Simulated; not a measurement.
# V2Mg2Cl8Li2, r2SCAN: a self-consistent calculation at fixed positions

Program: an electronic-structure code (development build), plane waves with its own PAW datasets. The cell is a known structure type with other elements put in, at an estimated volume. It was generated, and needn't be a real material.

## Input

Lengths are in Å, energies in eV and positions fractional. Keys for the starting density, mixing and convergence are left out.

```yaml
crystal:
  lattice:
    - [3.547889, 5.428901, 0.0]
    - [3.547889, -5.428901, 0.0]
    - [0.0, 0.0, -7.864573]
  atoms:
    - { symbol: V, position: [0.851, 0.149, 0.75] }
    - { symbol: V, position: [0.149, 0.851, 0.25] }
    - { symbol: Mg, position: [0.5, 0.5, 0.0] }
    - { symbol: Mg, position: [0.5, 0.5, 0.5] }
    - { symbol: Cl, position: [0.7335, 0.7717, 0.75] }
    - { symbol: Cl, position: [0.2665, 0.2283, 0.25] }
    - { symbol: Cl, position: [0.7717, 0.7335, 0.25] }
    - { symbol: Cl, position: [0.2283, 0.2665, 0.75] }
    - { symbol: Cl, position: [0.2584, 0.7416, 0.4686] }
    - { symbol: Cl, position: [0.7416, 0.2584, 0.9686] }
    - { symbol: Cl, position: [0.7416, 0.2584, 0.5314] }
    - { symbol: Cl, position: [0.2584, 0.7416, 0.0314] }
    - { symbol: Li, position: [0.1641, 0.8359, 0.75] }
    - { symbol: Li, position: [0.8359, 0.1641, 0.25] }
kpoints:
  mp_grid: { grid: [3, 3, 3], shift: [0.0, 0.0, 0.0] }
magnetization:
  spin_polarized: false
scf:
  occupations: { method: fermi_dirac }
  lower_state_search: "off"
hamiltonian:
  pseudopotentials: { kind: paw }
  xc: r2scan
basis:
  ecutwfc: 500
```

## Result

- Free energy: -18779.8568 eV per cell, -1341.4183 eV per atom (its zero depends on the PAW datasets)
- Energy extrapolated to zero smearing: -18779.6789 eV per cell
- Valence electrons: 108
- k-points at the start of the run: 8
- Spin: not polarised

Electrons near each atom are the smooth valence density's integral over a sphere (radii in Å: V 1.40, Mg 1.40, Cl 1.28, Li 1.40). The spheres may overlap, only waves up to 11 Å⁻¹ are summed, and the values aren't ionic charges.

| Atom | Electrons |
|---|---|
| V 1 | 12.94 |
| V 2 | 12.94 |
| Mg 3 | 8.78 |
| Mg 4 | 8.78 |
| Cl 5 | 6.34 |
| Cl 6 | 6.34 |
| Cl 7 | 6.34 |
| Cl 8 | 6.34 |
| Cl 9 | 6.42 |
| Cl 10 | 6.42 |
| Cl 11 | 6.42 |
| Cl 12 | 6.42 |
| Li 13 | 2.54 |
| Li 14 | 2.54 |

Long-wave Fourier components of the smooth valence density, as its integral over the cell times exp(-iG·r), in electrons:

| h k l | d, Å | Re | Im |
|---|---|---|---|
| 1 0 0 | 5.940 | -2.37 | 0.00 |
| 0 1 0 | 5.940 | -2.37 | 0.00 |
| 1 -1 0 | 5.429 | 7.65 | 0.00 |
| 1 0 1 | 4.740 | -17.6 | 0.00 |
| 1 0 -1 | 4.740 | 17.6 | 0.00 |
| 0 1 1 | 4.740 | 17.6 | 0.00 |
| 0 1 -1 | 4.740 | -17.6 | 0.00 |
| 1 -1 1 | 4.468 | -20.6 | 0.00 |
| 1 -1 -1 | 4.468 | 20.6 | 0.00 |
| 0 0 2 | 3.932 | -9.37 | 0.00 |
| 1 1 0 | 3.548 | 37.6 | 0.00 |
| 1 0 2 | 3.279 | -28.2 | 0.00 |
| 1 0 -2 | 3.279 | -28.2 | 0.00 |
| 0 1 2 | 3.279 | -28.2 | 0.00 |

This state isn't known to be the ground state.
